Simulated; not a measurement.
# O3S2Ba2, r2SCAN: a self-consistent calculation at fixed positions

Program: an electronic-structure code (development build), plane waves with its own PAW datasets. The system is an isolated atom, molecule or cluster in a periodic box.

## Input

Lengths are in Å, energies in eV and positions fractional. Keys for the starting density, mixing and convergence are left out.

```yaml
crystal:
  lattice:
    - [14.473086, 0.0, 0.0]
    - [0.0, 17.86651, 0.0]
    - [0.0, 0.0, 13.806785]
  atoms:
    - { symbol: O, position: [0.539322444, 0.293286906, 0.526047627] }
    - { symbol: S, position: [0.471330402, 0.286450981, 0.606735188] }
    - { symbol: O, position: [0.435607775, 0.371053847, 0.624580998] }
    - { symbol: Ba, position: [0.64638644, 0.337982404, 0.370678589] }
    - { symbol: Ba, position: [0.467902522, 0.510518419, 0.546514564] }
    - { symbol: O, position: [0.396525527, 0.647057565, 0.588158423] }
    - { symbol: S, position: [0.35361356, 0.713549019, 0.629321411] }
kpoints:
  mp_grid: { grid: [1, 1, 1], shift: [0.0, 0.0, 0.0] }
magnetization:
  spin_polarized: false
scf:
  occupations: { method: fermi_dirac }
  lower_state_search: "off"
hamiltonian:
  pseudopotentials: { kind: paw }
  xc: r2scan
basis:
  ecutwfc: 500
```

## Result

- Free energy: -15441.9540 eV per cell, -2205.9934 eV per atom (its zero depends on the PAW datasets)
- Energy extrapolated to zero smearing: -15441.7476 eV per cell
- Valence electrons: 50
- k-points at the start of the run: 1
- Spin: not polarised

Electrons near each atom are the smooth valence density's integral over a sphere (radii in Å: O 0.95, S 1.32, Ba 1.40). The spheres may overlap, only waves up to 11 Å⁻¹ are summed, and the values aren't ionic charges.

| Atom | Electrons |
|---|---|
| O 1 | 5.89 |
| S 2 | 6.87 |
| O 3 | 5.74 |
| Ba 4 | 7.24 |
| Ba 5 | 7.27 |
| O 6 | 5.92 |
| S 7 | 6.33 |

Long-wave Fourier components of the smooth valence density, as its integral over the cell times exp(-iG·r), in electrons:

| h k l | d, Å | Re | Im |
|---|---|---|---|
| 0 1 0 | 17.866 | -26.3 | -12.6 |
| 1 0 0 | 14.473 | -40.1 | -4.94 |
| 0 0 1 | 13.807 | -38.9 | 12.4 |
| 1 1 0 | 11.246 | 33.8 | 14.5 |
| 1 -1 0 | 11.246 | 9.52 | -9.15 |
| 0 1 1 | 10.925 | 16.3 | 3.85 |
| 0 1 -1 | 10.925 | 25.6 | 15.6 |
| 1 0 1 | 9.990 | 44.7 | -7.73 |
| 1 0 -1 | 9.990 | 19.2 | 15.9 |
| 0 2 0 | 8.933 | -12.5 | 9.75 |
| 1 1 1 | 8.720 | -31.9 | -6.79 |
| 1 1 -1 | 8.720 | -20.9 | -17.0 |
| 1 -1 1 | 8.720 | -15.6 | 13.7 |
| 1 -1 -1 | 8.720 | -2.05 | 0.02 |

This state isn't known to be the ground state.
